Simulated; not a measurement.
# Gd3Pd7Au4, a composed functional: a self-consistent calculation at fixed positions

Program: an electronic-structure code (development build), plane waves with its own PAW datasets. The cell is a known structure type with other elements put in, at an estimated volume. It was generated, and needn't be a real material.

## Input

Lengths are in Å, energies in eV and positions fractional. Keys for the starting density, mixing and convergence are left out.

```yaml
crystal:
  lattice:
    - [0.0, 4.010963, 0.0]
    - [7.696956, -2.005481, 0.0]
    - [-2.182128, 2.005481, -7.629645]
  atoms:
    - { symbol: Gd, position: [0.68046, 0.67724, 0.31632] }
    - { symbol: Gd, position: [0.31954, 0.32276, 0.68368] }
    - { symbol: Gd, position: [0.0, 0.0, 0.0] }
    - { symbol: Pd, position: [0.50957, 0.28296, 0.26382] }
    - { symbol: Pd, position: [0.49043, 0.71704, 0.73618] }
    - { symbol: Pd, position: [0.30562, 0.9714, 0.36016] }
    - { symbol: Pd, position: [0.69438, 0.0286, 0.63984] }
    - { symbol: Pd, position: [0.1664, 0.42037, 0.08757] }
    - { symbol: Pd, position: [0.8336, 0.57963, 0.91243] }
    - { symbol: Pd, position: [0.0, 0.5, 0.5] }
    - { symbol: Au, position: [0.34016, 0.74452, 0.0642] }
    - { symbol: Au, position: [0.65984, 0.25548, 0.9358] }
    - { symbol: Au, position: [0.10537, 0.81874, 0.608] }
    - { symbol: Au, position: [0.89463, 0.18126, 0.392] }
kpoints:
  mp_grid: { grid: [5, 3, 3], shift: [0.0, 0.0, 0.0] }
magnetization:
  spin_polarized: false
scf:
  occupations: { method: gaussian, width: 0.0753 }
  lower_state_search: "off"
hamiltonian:
  pseudopotentials: { kind: paw }
  xc: { exchange: { b88: 0.44, rpw86: 0.56 }, correlation: lda }
basis:
  ecutwfc: 420
```

## Result

- Free energy: -130966.0804 eV per cell, -9354.7200 eV per atom (its zero depends on the PAW datasets)
- Energy extrapolated to zero smearing: -130966.0458 eV per cell
- Valence electrons: 256
- k-points at the start of the run: 23
- Spin: not polarised

Electrons near each atom are the smooth valence density's integral over a sphere (radii in Å: Gd 1.40, Pd 1.40, Au 1.40). The spheres may overlap, only waves up to 11 Å⁻¹ are summed, and the values aren't ionic charges.

| Atom | Electrons |
|---|---|
| Gd 1 | 16.01 |
| Gd 2 | 16.01 |
| Gd 3 | 15.95 |
| Pd 4 | 17.69 |
| Pd 5 | 17.69 |
| Pd 6 | 17.72 |
| Pd 7 | 17.72 |
| Pd 8 | 17.67 |
| Pd 9 | 17.67 |
| Pd 10 | 17.73 |
| Au 11 | 18.37 |
| Au 12 | 18.37 |
| Au 13 | 18.46 |
| Au 14 | 18.46 |

Long-wave Fourier components of the smooth valence density, as its integral over the cell times exp(-iG·r), in electrons:

| h k l | d, Å | Re | Im |
|---|---|---|---|
| 0 0 1 | 7.630 | -4.44 | 0.00 |
| 0 1 0 | 7.400 | -4.71 | 0.00 |
| 0 1 -1 | 6.238 | -3.01 | 0.00 |
| 0 1 1 | 4.705 | -32.8 | 0.00 |
| 0 1 -2 | 3.849 | -18.6 | 0.00 |
| 1 0 0 | 3.818 | -0.36 | 0.00 |
| 1 -1 1 | 3.818 | -0.35 | 0.00 |
| 0 0 2 | 3.815 | 14.9 | 0.00 |
| 0 2 -1 | 3.760 | -6.30 | 0.00 |
| 0 2 0 | 3.700 | -19.3 | 0.00 |
| 1 0 1 | 3.690 | -15.7 | 0.00 |
| 1 -1 0 | 3.690 | -15.7 | 0.00 |
| 1 -1 2 | 3.193 | 0.90 | 0.00 |
| 1 0 -1 | 3.193 | 0.90 | 0.00 |

A later search on this cell and these settings reached a state 1.4 meV per atom lower, so the state above isn't the ground state.
